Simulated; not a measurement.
# MgRh6As4, PBE: a self-consistent calculation at fixed positions

Program: an electronic-structure code (development build), plane waves with its own PAW datasets. The cell is strained, with displaced atoms. It was generated, and needn't be a real material.

## Input

Lengths are in Å, energies in eV and positions fractional. Keys for the starting density, mixing and convergence are left out.

```yaml
crystal:
  lattice:
    - [3.670374, 6.475075, -0.062929]
    - [-3.672019, 6.476024, -0.06468]
    - [0.00087, -0.0366, 3.571802]
  atoms:
    - { symbol: Mg, position: [0.996107, 0.999376, 0.967313] }
    - { symbol: Rh, position: [0.556263, 0.918899, 0.971471] }
    - { symbol: Rh, position: [0.931215, 0.526822, 0.0841] }
    - { symbol: Rh, position: [0.525907, 0.530721, 0.034966] }
    - { symbol: Rh, position: [0.20892, 0.569947, 0.495381] }
    - { symbol: Rh, position: [0.623332, 0.207589, 0.535732] }
    - { symbol: Rh, position: [0.195438, 0.202219, 0.503138] }
    - { symbol: As, position: [0.317898, 0.336435, 0.985508] }
    - { symbol: As, position: [0.817142, 0.3717, 0.506472] }
    - { symbol: As, position: [0.371335, 0.801131, 0.551723] }
    - { symbol: As, position: [0.781169, 0.842556, 0.445608] }
kpoints:
  mp_grid: { grid: [3, 3, 5], shift: [0.5, 0.5, 0.5] }
magnetization:
  spin_polarized: false
scf:
  occupations: { method: fermi_dirac }
  lower_state_search: "off"
hamiltonian:
  pseudopotentials: { kind: paw }
  xc: pbe
basis:
  ecutwfc: 420
```

## Result

- Free energy: -59769.6019 eV per cell, -5433.6002 eV per atom (its zero depends on the PAW datasets)
- Energy extrapolated to zero smearing: -59769.5205 eV per cell
- Valence electrons: 172
- k-points at the start of the run: 23
- Spin: not polarised

Electrons near each atom are the smooth valence density's integral over a sphere (radii in Å: Mg 1.40, Rh 1.40, As 1.40). The spheres may overlap, only waves up to 11 Å⁻¹ are summed, and the values aren't ionic charges.

| Atom | Electrons |
|---|---|
| Mg 1 | 8.83 |
| Rh 2 | 16.57 |
| Rh 3 | 16.55 |
| Rh 4 | 16.47 |
| Rh 5 | 16.57 |
| Rh 6 | 16.54 |
| Rh 7 | 16.51 |
| As 8 | 14.84 |
| As 9 | 14.59 |
| As 10 | 14.34 |
| As 11 | 14.68 |

Long-wave Fourier components of the smooth valence density, as its integral over the cell times exp(-iG·r), in electrons:

| h k l | d, Å | Re | Im |
|---|---|---|---|
| 1 1 0 | 6.475 | -14.4 | 3.91 |
| 0 1 0 | 6.388 | -17.6 | -7.00 |
| 1 0 0 | 6.386 | -15.1 | -0.52 |
| 1 2 0 | 3.721 | -4.66 | -1.25 |
| 2 1 0 | 3.721 | -8.30 | -1.30 |
| 1 -1 0 | 3.671 | -3.68 | 13.4 |
| 0 0 1 | 3.571 | -15.5 | -1.17 |
| 2 2 0 | 3.237 | 6.06 | -9.35 |
| 0 2 0 | 3.194 | 4.63 | 16.3 |
| 2 0 0 | 3.193 | -8.53 | 3.97 |
| 1 1 -1 | 3.154 | -9.84 | -9.03 |
| 0 1 -1 | 3.131 | -10.2 | -3.88 |
| 1 0 -1 | 3.130 | -14.2 | 10.2 |
| 1 0 1 | 3.104 | -1.30 | -5.81 |

This state isn't known to be the ground state.
